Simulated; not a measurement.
# Rb4BiP2, a composed functional: a self-consistent calculation at fixed positions

Program: an electronic-structure code (development build), plane waves with its own PAW datasets. The cell is a known structure type with other elements put in, at an estimated volume. It was generated, and needn't be a real material.

## Input

Lengths are in Å, energies in eV and positions fractional. Keys for the starting density, mixing and convergence are left out.

```yaml
crystal:
  lattice:
    - [2.960704, 5.128089, 0.0]
    - [-2.960704, 5.128089, 0.0]
    - [0.0, -3.418723, 9.389393]
  atoms:
    - { symbol: Rb, position: [0.3891, 0.3891, 0.1673] }
    - { symbol: Rb, position: [0.6109, 0.6109, 0.8327] }
    - { symbol: Bi, position: [0.0, 0.0, 0.0] }
    - { symbol: P, position: [0.0883, 0.0883, 0.2649] }
    - { symbol: P, position: [0.9117, 0.9117, 0.7351] }
    - { symbol: Rb, position: [0.208, 0.208, 0.624] }
    - { symbol: Rb, position: [0.792, 0.792, 0.376] }
kpoints:
  mp_grid: { grid: [4, 4, 2], shift: [0.5, 0.5, 0.0] }
magnetization:
  spin_polarized: false
scf:
  occupations: { method: methfessel_paxton, width: 0.0367 }
  lower_state_search: "off"
hamiltonian:
  pseudopotentials: { kind: paw }
  xc: { exchange: r2scan, correlation: pbe }
basis:
  ecutwfc: 500
```

## Result

- Free energy: -27038.9028 eV per cell, -3862.7004 eV per atom (its zero depends on the PAW datasets)
- Energy extrapolated to zero smearing: -27038.9026 eV per cell
- Valence electrons: 61
- k-points at the start of the run: 12
- Spin: not polarised

Electrons near each atom are the smooth valence density's integral over a sphere (radii in Å: Rb 1.40, Bi 1.40, P 1.39). The spheres may overlap, only waves up to 11 Å⁻¹ are summed, and the values aren't ionic charges.

| Atom | Electrons |
|---|---|
| Rb 1 | 7.49 |
| Rb 2 | 7.49 |
| Bi 3 | 12.97 |
| P 4 | 4.36 |
| P 5 | 4.36 |
| Rb 6 | 7.48 |
| Rb 7 | 7.48 |

Long-wave Fourier components of the smooth valence density, as its integral over the cell times exp(-iG·r), in electrons:

| h k l | d, Å | Re | Im |
|---|---|---|---|
| 0 0 1 | 9.389 | 9.61 | 0.00 |
| 0 1 0 | 5.045 | 11.5 | 0.00 |
| 1 0 0 | 5.045 | 11.5 | 0.00 |
| 1 1 -1 | 5.045 | 11.5 | 0.00 |
| 0 1 -1 | 4.819 | 5.89 | 0.00 |
| 1 0 -1 | 4.819 | 5.89 | 0.00 |
| 1 1 0 | 4.819 | 5.89 | 0.00 |
| 0 0 2 | 4.695 | -1.93 | 0.00 |
| 0 1 1 | 4.145 | 1.45 | 0.00 |
| 1 0 1 | 4.145 | 1.45 | 0.00 |
| 1 1 -2 | 4.145 | 1.45 | 0.00 |
| 0 1 -2 | 3.792 | 25.0 | 0.00 |
| 1 0 -2 | 3.792 | 25.0 | 0.00 |
| 1 1 1 | 3.792 | 25.0 | 0.00 |

This state isn't known to be the ground state.
